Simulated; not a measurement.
# AgLi2Pb, a composed functional: a self-consistent calculation at fixed positions

Program: an electronic-structure code (development build), plane waves with its own PAW datasets. The cell matches entry 1509444 of the Crystallography Open Database, at 0.990 times its volume per atom.

## Input

Lengths are in Å, energies in eV and positions fractional. Keys for the starting density, mixing and convergence are left out.

```yaml
crystal:
  lattice:
    - [0.0, 3.32807721, 3.32807721]
    - [3.32807721, 0.0, 3.32807721]
    - [3.32807721, 3.32807721, 0.0]
  atoms:
    - { symbol: Ag, position: [0.75, 0.75, 0.75] }
    - { symbol: Li, position: [0.25, 0.25, 0.25] }
    - { symbol: Pb, position: [0.0, 0.0, 0.0] }
    - { symbol: Li, position: [0.5, 0.5, 0.5] }
kpoints:
  mp_grid: { grid: [5, 5, 5], shift: [0.0, 0.0, 0.0] }
magnetization:
  spin_polarized: false
scf:
  occupations: { method: fermi_dirac }
  lower_state_search: "off"
hamiltonian:
  pseudopotentials: { kind: paw }
  xc: { exchange: b88, correlation: lyp }
basis:
  ecutwfc: 420
```

## Result

- Free energy: -19951.5240 eV per cell, -4987.8810 eV per atom (its zero depends on the PAW datasets)
- Energy extrapolated to zero smearing: -19951.5076 eV per cell
- Valence electrons: 39
- k-points at the start of the run: 10
- Spin: not polarised

Electrons near each atom are the smooth valence density's integral over a sphere (radii in Å: Ag 1.40, Li 1.40, Pb 1.40). The spheres may overlap, only waves up to 11 Å⁻¹ are summed, and the values aren't ionic charges.

| Atom | Electrons |
|---|---|
| Ag 1 | 18.12 |
| Li 2 | 2.65 |
| Pb 3 | 12.18 |
| Li 4 | 2.59 |

Long-wave Fourier components of the smooth valence density, as the integral over the cell of the density times exp(-iG·r), in electrons:

| h k l | d, Å | Re | Im |
|---|---|---|---|
| 0 0 1 | 3.843 | 7.26 | 12.6 |
| 0 1 0 | 3.843 | 7.26 | 12.6 |
| 1 0 0 | 3.843 | 7.26 | 12.6 |
| 1 1 1 | 3.843 | 7.26 | -12.6 |
| 0 1 1 | 3.328 | -5.24 | 0.00 |
| 1 0 1 | 3.328 | -5.24 | 0.00 |
| 1 1 0 | 3.328 | -5.24 | 0.00 |
| 0 1 -1 | 2.353 | 18.8 | 0.00 |
| 1 0 -1 | 2.353 | 18.8 | 0.00 |
| 1 1 2 | 2.353 | 18.8 | 0.00 |
| 1 2 1 | 2.353 | 18.8 | 0.00 |
| 1 -1 0 | 2.353 | 18.8 | 0.00 |
| 2 1 1 | 2.353 | 18.8 | 0.00 |
| 1 1 -1 | 2.007 | 2.74 | 6.87 |

This state isn't known to be the ground state.
